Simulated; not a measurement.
# AgAuTl4, a composed functional: a self-consistent calculation at fixed positions

Program: an electronic-structure code (development build), plane waves with its own PAW datasets. The cell is a crystal's, with a point defect. It was generated, and needn't be a real material.

## Input

Lengths are in Å, energies in eV and positions fractional. Keys for the starting density, mixing and convergence are left out.

```yaml
crystal:
  lattice:
    - [0.02875, 0.067876, 5.716156]
    - [3.718565, -3.675506, 2.832716]
    - [3.666823, 3.652513, -2.795444]
  atoms:
    - { symbol: Ag, position: [0.310068, 0.944228, 0.035741] }
    - { symbol: Au, position: [0.65919, 0.007423, 0.939783] }
    - { symbol: Tl, position: [0.649934, 0.517342, 0.839222] }
    - { symbol: Tl, position: [0.130644, 0.175281, 0.561545] }
    - { symbol: Tl, position: [0.37136, 0.483111, 0.221695] }
    - { symbol: Tl, position: [0.81474, 0.805469, 0.459192] }
kpoints:
  mp_grid: { grid: [4, 4, 4], shift: [0.0, 0.0, 0.0] }
magnetization:
  spin_polarized: false
scf:
  occupations: { method: fermi_dirac }
  lower_state_search: "off"
hamiltonian:
  pseudopotentials: { kind: paw }
  xc: { exchange: r2scan, correlation: pbesol }
basis:
  ecutwfc: 500
```

## Result

- Free energy: -66680.7131 eV per cell, -11113.4522 eV per atom (its zero depends on the PAW datasets)
- Energy extrapolated to zero smearing: -66680.6542 eV per cell
- Valence electrons: 90
- k-points at the start of the run: 36
- Spin: not polarised

Electrons near each atom are the smooth valence density's integral over a sphere (radii in Å: Ag 1.40, Au 1.40, Tl 1.40). The spheres may overlap, only waves up to 11 Å⁻¹ are summed, and the values aren't ionic charges.

| Atom | Electrons |
|---|---|
| Ag 1 | 18.20 |
| Au 2 | 17.95 |
| Tl 3 | 11.29 |
| Tl 4 | 11.31 |
| Tl 5 | 11.25 |
| Tl 6 | 11.29 |

Long-wave Fourier components of the smooth valence density, as its integral over the cell times exp(-iG·r), in electrons:

| h k l | d, Å | Re | Im |
|---|---|---|---|
| 0 1 0 | 5.242 | 19.2 | 5.41 |
| 0 0 1 | 5.209 | 18.7 | 2.13 |
| 1 0 0 | 4.575 | -16.0 | 0.89 |
| 1 1 0 | 4.542 | -7.71 | -5.63 |
| 1 0 -1 | 4.497 | -10.6 | -2.90 |
| 1 1 -1 | 4.471 | -5.27 | -0.21 |
| 0 1 -1 | 3.697 | 9.24 | -0.06 |
| 0 1 1 | 3.692 | 18.2 | 7.78 |
| 1 0 1 | 2.889 | -31.8 | -0.69 |
| 1 -1 0 | 2.888 | 7.70 | 0.93 |
| 1 1 1 | 2.879 | 10.7 | -6.46 |
| 1 -1 -1 | 2.867 | -25.1 | -2.41 |
| 1 2 0 | 2.864 | -19.8 | -4.91 |
| 2 1 -1 | 2.857 | 3.72 | 1.18 |

This state isn't known to be the ground state.
